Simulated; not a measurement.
# Pr4Pd3IrSn4, PBE: a self-consistent calculation at fixed positions

Program: an electronic-structure code (development build), plane waves with its own PAW datasets. The cell is a crystal's, with a point defect. It was generated, and needn't be a real material.

## Input

Lengths are in Å, energies in eV and positions fractional. Keys for the starting density, mixing and convergence are left out.

```yaml
crystal:
  lattice:
    - [7.194683, 0.077576, 0.01941]
    - [0.048569, 4.76597, -0.03615]
    - [0.020719, -0.061633, 8.089915]
  atoms:
    - { symbol: Pr, position: [0.998064, 0.321729, 0.697132] }
    - { symbol: Pr, position: [0.482185, 0.769698, 0.205246] }
    - { symbol: Pr, position: [0.506558, 0.260884, 0.785316] }
    - { symbol: Pr, position: [0.977455, 0.742729, 0.301511] }
    - { symbol: Pd, position: [0.205318, 0.291733, 0.095869] }
    - { symbol: Pd, position: [0.306355, 0.734055, 0.578605] }
    - { symbol: Pd, position: [0.678537, 0.233183, 0.430301] }
    - { symbol: Ir, position: [0.816629, 0.738208, 0.924187] }
    - { symbol: Sn, position: [0.304703, 0.266688, 0.41182] }
    - { symbol: Sn, position: [0.179709, 0.726581, 0.911821] }
    - { symbol: Sn, position: [0.790348, 0.297155, 0.075323] }
    - { symbol: Sn, position: [0.703312, 0.780623, 0.567405] }
kpoints:
  mp_grid: { grid: [3, 4, 3], shift: [0.5, 0.5, 0.5] }
magnetization:
  spin_polarized: false
scf:
  occupations: { method: fermi_dirac }
  lower_state_search: "off"
hamiltonian:
  pseudopotentials: { kind: paw }
  xc: pbe
basis:
  ecutwfc: 420
```

## Result

- Free energy: -84694.8528 eV per cell, -7057.9044 eV per atom (its zero depends on the PAW datasets)
- Energy extrapolated to zero smearing: -84694.0042 eV per cell
- Valence electrons: 179
- k-points at the start of the run: 18
- Spin: not polarised

Electrons near each atom are the smooth valence density's integral over a sphere (radii in Å: Pr 1.40, Pd 1.40, Ir 1.40, Sn 1.40). The spheres may overlap, only waves up to 11 Å⁻¹ are summed, and the values aren't ionic charges.

| Atom | Electrons |
|---|---|
| Pr 1 | 10.48 |
| Pr 2 | 10.43 |
| Pr 3 | 10.41 |
| Pr 4 | 10.45 |
| Pd 5 | 17.34 |
| Pd 6 | 17.34 |
| Pd 7 | 17.44 |
| Ir 8 | 16.00 |
| Sn 9 | 12.50 |
| Sn 10 | 12.49 |
| Sn 11 | 12.49 |
| Sn 12 | 12.55 |

Long-wave Fourier components of the smooth valence density, as its integral over the cell times exp(-iG·r), in electrons:

| h k l | d, Å | Re | Im |
|---|---|---|---|
| 0 0 1 | 8.089 | -4.19 | -1.93 |
| 1 0 0 | 7.193 | -1.46 | -0.55 |
| 1 0 1 | 5.390 | 20.3 | 1.35 |
| 1 0 -1 | 5.361 | 23.3 | -3.39 |
| 0 1 0 | 4.765 | -12.6 | 0.23 |
| 0 1 -1 | 4.133 | 8.44 | 2.19 |
| 0 1 1 | 4.078 | -23.3 | -2.18 |
| 0 0 2 | 4.045 | 24.5 | -2.41 |
| 1 1 0 | 4.011 | -6.56 | 12.1 |
| 1 -1 0 | 3.934 | -8.05 | 0.71 |
| 1 1 -1 | 3.608 | -10.1 | -7.28 |
| 2 0 0 | 3.597 | -39.1 | 1.12 |
| 1 1 1 | 3.580 | -11.8 | 0.92 |
| 1 -1 1 | 3.560 | 10.0 | -10.4 |

This state isn't known to be the ground state.
